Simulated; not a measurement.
# Cd13Ni, r2SCAN: a self-consistent calculation at fixed positions

Program: an electronic-structure code (development build), plane waves with its own PAW datasets. The cell is a known structure type with other elements put in, at an estimated volume. It was generated, and needn't be a real material.

## Input

Lengths are in Å, energies in eV and positions fractional. Keys for the starting density, mixing and convergence are left out.

```yaml
crystal:
  lattice:
    - [4.274223, 4.470765, 4.746872]
    - [4.274223, -4.470765, 4.746872]
    - [3.606986, 0.0, -4.746872]
  atoms:
    - { symbol: Cd, position: [0.0, 0.0, 0.0] }
    - { symbol: Ni, position: [0.0, 0.0, 0.5] }
    - { symbol: Cd, position: [0.61406, 0.61406, 0.93392] }
    - { symbol: Cd, position: [0.38594, 0.38594, 0.06608] }
    - { symbol: Cd, position: [0.22002, 0.22002, 0.37074] }
    - { symbol: Cd, position: [0.77998, 0.77998, 0.62926] }
    - { symbol: Cd, position: [0.37112, 0.78158, 0.3187] }
    - { symbol: Cd, position: [0.21842, 0.62888, 0.6813] }
    - { symbol: Cd, position: [0.62888, 0.21842, 0.6813] }
    - { symbol: Cd, position: [0.78158, 0.37112, 0.3187] }
    - { symbol: Cd, position: [0.3544, 0.9965, 0.8023] }
    - { symbol: Cd, position: [0.0035, 0.6456, 0.1977] }
    - { symbol: Cd, position: [0.6456, 0.0035, 0.1977] }
    - { symbol: Cd, position: [0.9965, 0.3544, 0.8023] }
kpoints:
  mp_grid: { grid: [3, 3, 3], shift: [0.0, 0.0, 0.5] }
magnetization:
  spin_polarized: false
scf:
  occupations: { method: fermi_dirac, width: 0.0288 }
  lower_state_search: "off"
hamiltonian:
  pseudopotentials: { kind: paw }
  xc: r2scan
basis:
  ecutwfc: 500
```

## Result

- Free energy: -113329.9294 eV per cell, -8094.9950 eV per atom (its zero depends on the PAW datasets)
- Energy extrapolated to zero smearing: -113329.9206 eV per cell
- Valence electrons: 278
- k-points at the start of the run: 10
- Spin: not polarised

Electrons near each atom are the smooth valence density's integral over a sphere (radii in Å: Cd 1.40, Ni 1.38). The spheres may overlap, only waves up to 11 Å⁻¹ are summed, and the values aren't ionic charges.

| Atom | Electrons |
|---|---|
| Cd 1 | 18.65 |
| Ni 2 | 17.18 |
| Cd 3 | 18.68 |
| Cd 4 | 18.68 |
| Cd 5 | 18.64 |
| Cd 6 | 18.64 |
| Cd 7 | 18.63 |
| Cd 8 | 18.63 |
| Cd 9 | 18.63 |
| Cd 10 | 18.63 |
| Cd 11 | 18.65 |
| Cd 12 | 18.65 |
| Cd 13 | 18.65 |
| Cd 14 | 18.65 |

Long-wave Fourier components of the smooth valence density, as its integral over the cell times exp(-iG·r), in electrons:

| h k l | d, Å | Re | Im |
|---|---|---|---|
| 1 0 0 | 7.282 | 10.8 | 0.00 |
| 0 1 0 | 7.282 | 10.8 | 0.00 |
| 1 1 0 | 6.275 | 4.92 | 0.00 |
| 0 0 1 | 5.857 | 2.38 | 0.00 |
| 0 1 -1 | 4.827 | -15.1 | 0.00 |
| 1 0 -1 | 4.827 | -15.1 | 0.00 |
| 1 1 -1 | 4.747 | -8.23 | 0.00 |
| 1 -1 0 | 4.471 | 1.13 | 0.00 |
| 0 1 1 | 4.340 | -15.8 | 0.00 |
| 1 0 1 | 4.340 | -15.8 | 0.00 |
| 1 1 1 | 3.931 | 2.68 | 0.00 |
| 1 2 0 | 3.789 | 2.38 | 0.00 |
| 2 1 0 | 3.789 | 2.38 | 0.00 |
| 2 0 0 | 3.641 | -0.84 | 0.00 |

This state isn't known to be the ground state.
